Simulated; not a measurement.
# CsF6Bi, PBE: a self-consistent calculation at fixed positions

Program: an electronic-structure code (development build), plane waves with its own PAW datasets. The cell is strained, with displaced atoms. It was generated, and needn't be a real material.

## Input

Lengths are in Å, energies in eV and positions fractional. Keys for the starting density, mixing and convergence are left out.

```yaml
crystal:
  lattice:
    - [3.899577, 2.251747, 2.70775]
    - [-3.896897, 2.243467, 2.71077]
    - [-0.005831, -4.473685, 2.691382]
  atoms:
    - { symbol: Cs, position: [0.491734, 0.480469, 0.496191] }
    - { symbol: F, position: [0.703207, 0.784241, 0.085263] }
    - { symbol: F, position: [0.086722, 0.726696, 0.770263] }
    - { symbol: F, position: [0.776893, 0.0923, 0.701182] }
    - { symbol: F, position: [0.272372, 0.191996, 0.875383] }
    - { symbol: F, position: [0.912044, 0.288526, 0.1963] }
    - { symbol: F, position: [0.204961, 0.868648, 0.258939] }
    - { symbol: Bi, position: [0.996813, 0.981099, 0.997286] }
kpoints:
  mp_grid: { grid: [4, 4, 4], shift: [0.5, 0.0, 0.5] }
magnetization:
  spin_polarized: false
scf:
  occupations: { method: fermi_dirac }
  lower_state_search: "off"
hamiltonian:
  pseudopotentials: { kind: paw }
  xc: pbe
basis:
  ecutwfc: 420
```

## Result

- Free energy: -22916.9724 eV per cell, -2864.6215 eV per atom (its zero depends on the PAW datasets)
- Energy extrapolated to zero smearing: -22916.9724 eV per cell
- Valence electrons: 66
- k-points at the start of the run: 32
- Spin: not polarised

Electrons near each atom are the smooth valence density's integral over a sphere (radii in Å: Cs 1.40, F 0.96, Bi 1.40). The spheres may overlap, only waves up to 11 Å⁻¹ are summed, and the values aren't ionic charges.

| Atom | Electrons |
|---|---|
| Cs 1 | 6.70 |
| F 2 | 6.76 |
| F 3 | 6.82 |
| F 4 | 6.72 |
| F 5 | 6.75 |
| F 6 | 6.73 |
| F 7 | 6.80 |
| Bi 8 | 14.18 |

Long-wave Fourier components of the smooth valence density, as the integral over the cell of the density times exp(-iG·r), in electrons:

| h k l | d, Å | Re | Im |
|---|---|---|---|
| 1 0 0 | 5.193 | 16.6 | -0.05 |
| 0 1 0 | 5.191 | 16.4 | 2.16 |
| 0 0 1 | 5.162 | 16.2 | 1.40 |
| 1 -1 0 | 3.898 | 10.9 | -1.25 |
| 1 0 -1 | 3.889 | 12.1 | 0.19 |
| 0 1 -1 | 3.881 | 11.1 | -0.10 |
| 1 1 0 | 3.480 | 14.3 | 1.64 |
| 0 1 1 | 3.473 | 15.9 | 4.42 |
| 1 0 1 | 3.469 | 14.3 | 0.39 |
| 1 -1 -1 | 3.114 | 9.84 | -2.65 |
| 1 1 -1 | 3.111 | 11.3 | -1.14 |
| 1 -1 1 | 3.107 | 13.0 | 1.31 |
| 1 1 1 | 2.703 | -18.6 | -4.26 |
| 2 0 0 | 2.597 | -4.68 | -1.92 |

This state isn't known to be the ground state.
